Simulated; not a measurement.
# Cu4CdHoO6Ti2B2, a composed functional: a self-consistent calculation at fixed positions

Program: an electronic-structure code (development build), plane waves with its own PAW datasets. The cell is a stack of two films. It was generated, and needn't be a real material.

## Input

Lengths are in Å, energies in eV and positions fractional. Keys for the starting density, mixing and convergence are left out.

```yaml
crystal:
  lattice:
    - [5.101375, 0.142519, -0.144416]
    - [2.674112, 4.303832, 0.071614]
    - [-0.296097, 0.340497, 10.18443]
  atoms:
    - { symbol: Cu, position: [0.938147, 0.940749, 0.361695] }
    - { symbol: Cu, position: [0.918449, 0.416703, 0.378358] }
    - { symbol: Cu, position: [0.360681, 0.966114, 0.364699] }
    - { symbol: Cu, position: [0.732438, 0.779956, 0.121503] }
    - { symbol: Cd, position: [0.370844, 0.49033, 0.205487] }
    - { symbol: Ho, position: [0.058102, 0.105103, 0.09047] }
    - { symbol: O, position: [0.121386, 0.729682, 0.878993] }
    - { symbol: O, position: [0.686192, 0.392176, 0.898109] }
    - { symbol: O, position: [0.382069, 0.054965, 0.882011] }
    - { symbol: O, position: [0.358548, 0.400178, 0.68205] }
    - { symbol: O, position: [0.772745, 0.694545, 0.669075] }
    - { symbol: O, position: [0.06588, 0.072893, 0.680507] }
    - { symbol: Ti, position: [0.363963, 0.738491, 0.55958] }
    - { symbol: Ti, position: [0.732647, 0.036411, 0.792171] }
    - { symbol: B, position: [0.34131, 0.751996, 0.889243] }
    - { symbol: B, position: [0.065185, 0.370825, 0.670635] }
kpoints:
  mp_grid: { grid: [4, 4, 2], shift: [0.5, 0.5, 0.5] }
magnetization:
  spin_polarized: false
scf:
  occupations: { method: gaussian, width: 0.2389 }
  lower_state_search: "off"
hamiltonian:
  pseudopotentials: { kind: paw }
  xc:
    exchange: { pbe: { weight: 1.0, kappa: 1.153, mu: 0.1433 } }
    correlation: pbesol
basis:
  ecutwfc: 420
```

## Result

- Free energy: -54487.0943 eV per cell, -3405.4434 eV per atom (its zero depends on the PAW datasets)
- Energy extrapolated to zero smearing: -54486.6695 eV per cell
- Valence electrons: 183
- k-points at the start of the run: 16
- Spin: not polarised

Electrons near each atom are the smooth valence density's integral over a sphere (radii in Å: Cu 1.40, Cd 1.40, Ho 1.40, O 0.95, Ti 1.40, B 1.15). The spheres may overlap, only waves up to 11 Å⁻¹ are summed, and the values aren't ionic charges.

| Atom | Electrons |
|---|---|
| Cu 1 | 18.58 |
| Cu 2 | 18.55 |
| Cu 3 | 18.89 |
| Cu 4 | 18.28 |
| Cd 5 | 18.82 |
| Ho 6 | 18.99 |
| O 7 | 6.07 |
| O 8 | 5.64 |
| O 9 | 5.62 |
| O 10 | 5.74 |
| O 11 | 5.75 |
| O 12 | 5.75 |
| Ti 13 | 10.91 |
| Ti 14 | 11.52 |
| B 15 | 4.68 |
| B 16 | 3.72 |

Long-wave Fourier components of the smooth valence density, as its integral over the cell times exp(-iG·r), in electrons:

| h k l | d, Å | Re | Im |
|---|---|---|---|
| 0 0 1 | 10.153 | -3.25 | -36.4 |
| 0 0 2 | 5.077 | -20.3 | 10.9 |
| 1 1 0 | 4.478 | 8.21 | -16.4 |
| 1 0 0 | 4.246 | 15.3 | -2.96 |
| 0 1 0 | 4.220 | 22.7 | 13.5 |
| 1 1 -1 | 4.122 | 12.8 | 8.64 |
| 1 1 1 | 4.073 | -11.9 | 14.3 |
| 1 0 -1 | 4.042 | -0.35 | 19.9 |
| 0 1 1 | 3.997 | 7.36 | -5.64 |
| 0 1 -1 | 3.804 | -3.24 | -2.70 |
| 1 0 1 | 3.804 | -7.26 | -2.81 |
| 1 0 -2 | 3.403 | 9.70 | -10.7 |
| 1 1 -2 | 3.385 | -6.01 | -27.9 |
| 0 0 3 | 3.385 | 10.9 | -32.4 |

This state isn't known to be the ground state.
